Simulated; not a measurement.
# Ir4Sb4S4, a composed functional: a self-consistent calculation at fixed positions

Program: an electronic-structure code (development build), plane waves with its own PAW datasets. The cell is a crystal's, with a point defect. It was generated, and needn't be a real material.

## Input

Lengths are in Å, energies in eV and positions fractional. Keys for the starting density, mixing and convergence are left out.

```yaml
crystal:
  lattice:
    - [6.146466, -0.056213, -0.069681]
    - [-0.056213, 5.917267, 0.166091]
    - [-0.069681, 0.166091, 6.093847]
  atoms:
    - { symbol: Ir, position: [0.987126, 0.262574, 0.013023] }
    - { symbol: Ir, position: [0.004448, 0.742276, 0.500701] }
    - { symbol: Sb, position: [0.506873, 0.265924, 0.508374] }
    - { symbol: Ir, position: [0.485872, 0.729377, 0.004149] }
    - { symbol: Ir, position: [0.374936, 0.611935, 0.380363] }
    - { symbol: Sb, position: [0.625814, 0.362522, 0.889016] }
    - { symbol: Sb, position: [0.120659, 0.61526, 0.876029] }
    - { symbol: Sb, position: [0.854104, 0.363486, 0.352182] }
    - { symbol: S, position: [0.629508, 0.879814, 0.607092] }
    - { symbol: S, position: [0.376391, 0.12413, 0.129938] }
    - { symbol: S, position: [0.886194, 0.868659, 0.123588] }
    - { symbol: S, position: [0.123977, 0.13452, 0.625031] }
kpoints:
  mp_grid: { grid: [3, 3, 3], shift: [0.0, 0.0, 0.5] }
magnetization:
  spin_polarized: false
scf:
  occupations: { method: fermi_dirac }
  lower_state_search: "off"
hamiltonian:
  pseudopotentials: { kind: paw }
  xc:
    exchange: { pbe: { weight: 1.0, kappa: 1.133, mu: 0.227 } }
    correlation: pbesol
basis:
  ecutwfc: 420
```

## Result

- Free energy: -77532.6626 eV per cell, -6461.0552 eV per atom (its zero depends on the PAW datasets)
- Energy extrapolated to zero smearing: -77532.5594 eV per cell
- Valence electrons: 152
- k-points at the start of the run: 14
- Spin: not polarised

Electrons near each atom are the smooth valence density's integral over a sphere (radii in Å: Ir 1.40, Sb 1.40, S 1.32). The spheres may overlap, only waves up to 11 Å⁻¹ are summed, and the values aren't ionic charges.

| Atom | Electrons |
|---|---|
| Ir 1 | 16.51 |
| Ir 2 | 16.14 |
| Sb 3 | 13.84 |
| Ir 4 | 16.16 |
| Ir 5 | 16.18 |
| Sb 6 | 13.59 |
| Sb 7 | 13.60 |
| Sb 8 | 13.59 |
| S 9 | 5.33 |
| S 10 | 5.38 |
| S 11 | 5.41 |
| S 12 | 5.34 |

Long-wave Fourier components of the smooth valence density, as its integral over the cell times exp(-iG·r), in electrons:

| h k l | d, Å | Re | Im |
|---|---|---|---|
| 1 0 0 | 6.144 | 0.02 | -0.10 |
| 0 0 1 | 6.086 | 1.98 | -4.46 |
| 0 1 0 | 5.910 | -29.0 | 0.49 |
| 1 0 -1 | 4.372 | -0.26 | 0.98 |
| 0 1 1 | 4.361 | -1.84 | -2.11 |
| 1 -1 0 | 4.298 | -16.3 | 2.99 |
| 1 0 1 | 4.277 | 2.06 | 1.95 |
| 1 1 0 | 4.222 | 21.3 | 0.79 |
| 0 1 -1 | 4.128 | -0.49 | -5.73 |
| 1 -1 -1 | 3.606 | -14.2 | 23.9 |
| 1 1 1 | 3.509 | -12.5 | -29.9 |
| 1 1 -1 | 3.430 | 11.1 | -22.7 |
| 1 -1 1 | 3.422 | 6.84 | 23.0 |
| 2 0 0 | 3.072 | 37.7 | 3.06 |

This state isn't known to be the ground state.
